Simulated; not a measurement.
# S8Sb8I8, a composed functional: a self-consistent calculation at fixed positions

Program: an electronic-structure code (development build), plane waves with its own PAW datasets. The cell is strained, with displaced atoms. It was generated, and needn't be a real material.

## Input

Lengths are in Å, energies in eV and positions fractional. Keys for the starting density, mixing and convergence are left out.

```yaml
crystal:
  lattice:
    - [8.492766, 0.009759, 0.007536]
    - [0.011603, 10.077553, 0.003837]
    - [0.007253, 0.003106, 8.198864]
  atoms:
    - { symbol: S, position: [0.849226, 0.057188, 0.126662] }
    - { symbol: S, position: [0.816323, 0.028329, 0.664226] }
    - { symbol: S, position: [0.192855, 0.911345, 0.356061] }
    - { symbol: S, position: [0.161814, 0.955685, 0.867498] }
    - { symbol: S, position: [0.349829, 0.456404, 0.191383] }
    - { symbol: S, position: [0.314304, 0.433151, 0.650423] }
    - { symbol: S, position: [0.655339, 0.537424, 0.391125] }
    - { symbol: S, position: [0.626053, 0.537531, 0.911384] }
    - { symbol: Sb, position: [0.140893, 0.099357, 0.137988] }
    - { symbol: Sb, position: [0.096686, 0.118252, 0.643765] }
    - { symbol: Sb, position: [0.856374, 0.869189, 0.381729] }
    - { symbol: Sb, position: [0.863862, 0.901306, 0.885506] }
    - { symbol: Sb, position: [0.604912, 0.359527, 0.109003] }
    - { symbol: Sb, position: [0.635421, 0.395049, 0.62092] }
    - { symbol: Sb, position: [0.366671, 0.662561, 0.3406] }
    - { symbol: Sb, position: [0.381556, 0.626945, 0.852417] }
    - { symbol: I, position: [0.469171, 0.825412, 0.154777] }
    - { symbol: I, position: [0.532932, 0.821161, 0.612403] }
    - { symbol: I, position: [0.484284, 0.151159, 0.391742] }
    - { symbol: I, position: [0.513323, 0.158422, 0.900606] }
    - { symbol: I, position: [0.013435, 0.674907, 0.106258] }
    - { symbol: I, position: [0.030054, 0.652789, 0.625414] }
    - { symbol: I, position: [0.958766, 0.309697, 0.366567] }
    - { symbol: I, position: [0.970765, 0.31054, 0.880985] }
kpoints:
  mp_grid: { grid: [2, 2, 3], shift: [0.0, 0.5, 0.0] }
magnetization:
  spin_polarized: false
scf:
  occupations: { method: fermi_dirac }
  lower_state_search: "off"
hamiltonian:
  pseudopotentials: { kind: paw }
  xc: { exchange: r2scan, correlation: pbesol }
basis:
  ecutwfc: 500
```

## Result

- Free energy: -119640.3188 eV per cell, -4985.0133 eV per atom (its zero depends on the PAW datasets)
- Energy extrapolated to zero smearing: -119640.3179 eV per cell
- Valence electrons: 304
- k-points at the start of the run: 6
- Spin: not polarised

Electrons near each atom are the smooth valence density's integral over a sphere (radii in Å: S 1.32, Sb 1.40, I 1.40). The spheres may overlap, only waves up to 11 Å⁻¹ are summed, and the values aren't ionic charges.

| Atom | Electrons |
|---|---|
| S 1 | 5.34 |
| S 2 | 5.49 |
| S 3 | 5.21 |
| S 4 | 5.36 |
| S 5 | 5.39 |
| S 6 | 5.16 |
| S 7 | 5.34 |
| S 8 | 5.52 |
| Sb 9 | 12.84 |
| Sb 10 | 12.84 |
| Sb 11 | 12.67 |
| Sb 12 | 13.09 |
| Sb 13 | 12.99 |
| Sb 14 | 12.86 |
| Sb 15 | 13.14 |
| Sb 16 | 12.94 |
| I 17 | 15.30 |
| I 18 | 15.10 |
| I 19 | 15.08 |
| I 20 | 15.13 |
| I 21 | 15.07 |
| I 22 | 15.06 |
| I 23 | 15.08 |
| I 24 | 15.09 |

Long-wave Fourier components of the smooth valence density, as its integral over the cell times exp(-iG·r), in electrons:

| h k l | d, Å | Re | Im |
|---|---|---|---|
| 0 1 0 | 10.078 | 8.82 | 3.43 |
| 1 0 0 | 8.493 | -4.00 | 3.02 |
| 0 0 1 | 8.199 | 2.11 | -3.54 |
| 1 1 0 | 6.502 | 27.8 | -4.83 |
| 1 -1 0 | 6.487 | 2.08 | 5.26 |
| 0 1 1 | 6.362 | 7.71 | -10.5 |
| 0 1 -1 | 6.357 | -2.43 | -2.14 |
| 1 0 1 | 5.904 | -6.35 | 4.65 |
| 1 0 -1 | 5.893 | 10.9 | -9.96 |
| 1 1 1 | 5.099 | 4.08 | 5.59 |
| 1 1 -1 | 5.090 | 16.2 | 5.95 |
| 1 -1 1 | 5.089 | -5.36 | 1.43 |
| 1 -1 -1 | 5.085 | 7.69 | -13.4 |
| 0 2 0 | 5.039 | -29.2 | -4.91 |

This state isn't known to be the ground state.
